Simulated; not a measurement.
# Sn4O12Ba4, r2SCAN +U: a self-consistent calculation at fixed positions

Program: an electronic-structure code (development build), plane waves with its own PAW datasets. The cell is a crystal's, with a point defect. It was generated, and needn't be a real material.

## Input

Lengths are in Å, energies in eV and positions fractional. Keys for the starting density, mixing and convergence are left out.

```yaml
crystal:
  lattice:
    - [4.10403729, 4.10403729, 0.0]
    - [-4.10403729, 4.10403729, 0.0]
    - [0.0, 0.0, 8.20807458]
  atoms:
    - { symbol: Sn, position: [0.0, 0.0, 0.0] }
    - { symbol: Sn, position: [0.0, 0.0, 0.5] }
    - { symbol: Sn, position: [0.5, 0.5, 0.015681748] }
    - { symbol: Sn, position: [0.5, 0.5, 0.484318252] }
    - { symbol: O, position: [0.25, 0.75, 0.0] }
    - { symbol: O, position: [0.25, 0.75, 0.5] }
    - { symbol: O, position: [0.75, 0.25, 0.0] }
    - { symbol: O, position: [0.75, 0.25, 0.5] }
    - { symbol: O, position: [0.25, 0.25, 0.0] }
    - { symbol: O, position: [0.25, 0.25, 0.5] }
    - { symbol: O, position: [0.75, 0.75, 0.0] }
    - { symbol: O, position: [0.75, 0.75, 0.5] }
    - { symbol: O, position: [0.0, 0.0, 0.25] }
    - { symbol: O, position: [0.0, 0.0, 0.75] }
    - { symbol: O, position: [0.5, 0.5, 0.25] }
    - { symbol: O, position: [0.5, 0.5, 0.75] }
    - { symbol: Ba, position: [0.5, 0.0, 0.25] }
    - { symbol: Ba, position: [0.5, 0.0, 0.75] }
    - { symbol: Ba, position: [0.0, 0.5, 0.25] }
    - { symbol: Ba, position: [0.0, 0.5, 0.75] }
kpoints:
  mp_grid: { grid: [3, 3, 3], shift: [0.0, 0.0, 0.5] }
magnetization:
  spin_polarized: true
  initial_magnetization: 1.0
scf:
  occupations: { method: fermi_dirac, width: 0.038 }
hamiltonian:
  pseudopotentials: { kind: paw }
  xc: r2scan
  hubbard:
    projectors: all-electron-ortho-atomic
    sites: [{ species: O, l: p, u_eff: 7.53 }]
basis:
  ecutwfc: 500
total_charge: 1
```

## Result

- Free energy: -54836.9476 eV per cell, -2741.8474 eV per atom (its zero depends on the PAW datasets)
- Energy extrapolated to zero smearing: -54836.9476 eV per cell
- Valence electrons: 167
- k-points at the start of the run: 14 (the crystal's symmetry wasn't imposed)
- Spin: collinear
- Total spin moment of the cell: about 1.0 μB

Electrons near each atom are the smooth valence density's integral over a sphere (radii in Å: Sn 1.40, O 0.95, Ba 1.40). The spheres may overlap, only waves up to 11 Å⁻¹ are summed, and the values aren't ionic charges. The spin moments are the program's own, from other spheres that don't overlap.

| Atom | Electrons | Spin moment, μB |
|---|---|---|
| Sn 1 | 12.59 | 0.00 |
| Sn 2 | 12.59 | 0.00 |
| Sn 3 | 12.67 | 0.00 |
| Sn 4 | 12.67 | 0.00 |
| O 5 | 5.85 | 0.00 |
| O 6 | 5.85 | 0.00 |
| O 7 | 5.85 | 0.00 |
| O 8 | 5.85 | 0.00 |
| O 9 | 5.85 | 0.01 |
| O 10 | 5.85 | 0.01 |
| O 11 | 5.85 | 0.01 |
| O 12 | 5.85 | 0.01 |
| O 13 | 5.85 | 0.00 |
| O 14 | 5.86 | 0.00 |
| O 15 | 5.97 | 0.00 |
| O 16 | 5.53 | 0.85 |
| Ba 17 | 7.34 | 0.00 |
| Ba 18 | 7.34 | 0.01 |
| Ba 19 | 7.34 | 0.00 |
| Ba 20 | 7.34 | 0.01 |

Long-wave Fourier components of the smooth valence density, as its integral over the cell times exp(-iG·r), in electrons:

| h k l | d, Å | Re | Im |
|---|---|---|---|
| 0 0 1 | 8.208 | 0.00 | -2.66 |
| 0 1 0 | 5.804 | 0.34 | 0.00 |
| 1 0 0 | 5.804 | 0.34 | 0.00 |
| 0 1 1 | 4.739 | 0.00 | 2.36 |
| 0 1 -1 | 4.739 | 0.00 | -2.36 |
| 1 0 1 | 4.739 | 0.00 | 2.36 |
| 1 0 -1 | 4.739 | 0.00 | -2.36 |
| 0 0 2 | 4.104 | 39.3 | 0.00 |
| 1 1 0 | 4.104 | 39.0 | 0.00 |
| 1 -1 0 | 4.104 | 38.9 | 0.00 |
| 1 1 1 | 3.671 | 0.00 | -2.00 |
| 1 1 -1 | 3.671 | 0.00 | 2.00 |
| 1 -1 1 | 3.671 | 0.00 | -2.15 |
| 1 -1 -1 | 3.671 | 0.00 | 2.15 |

This state isn't known to be the ground state.
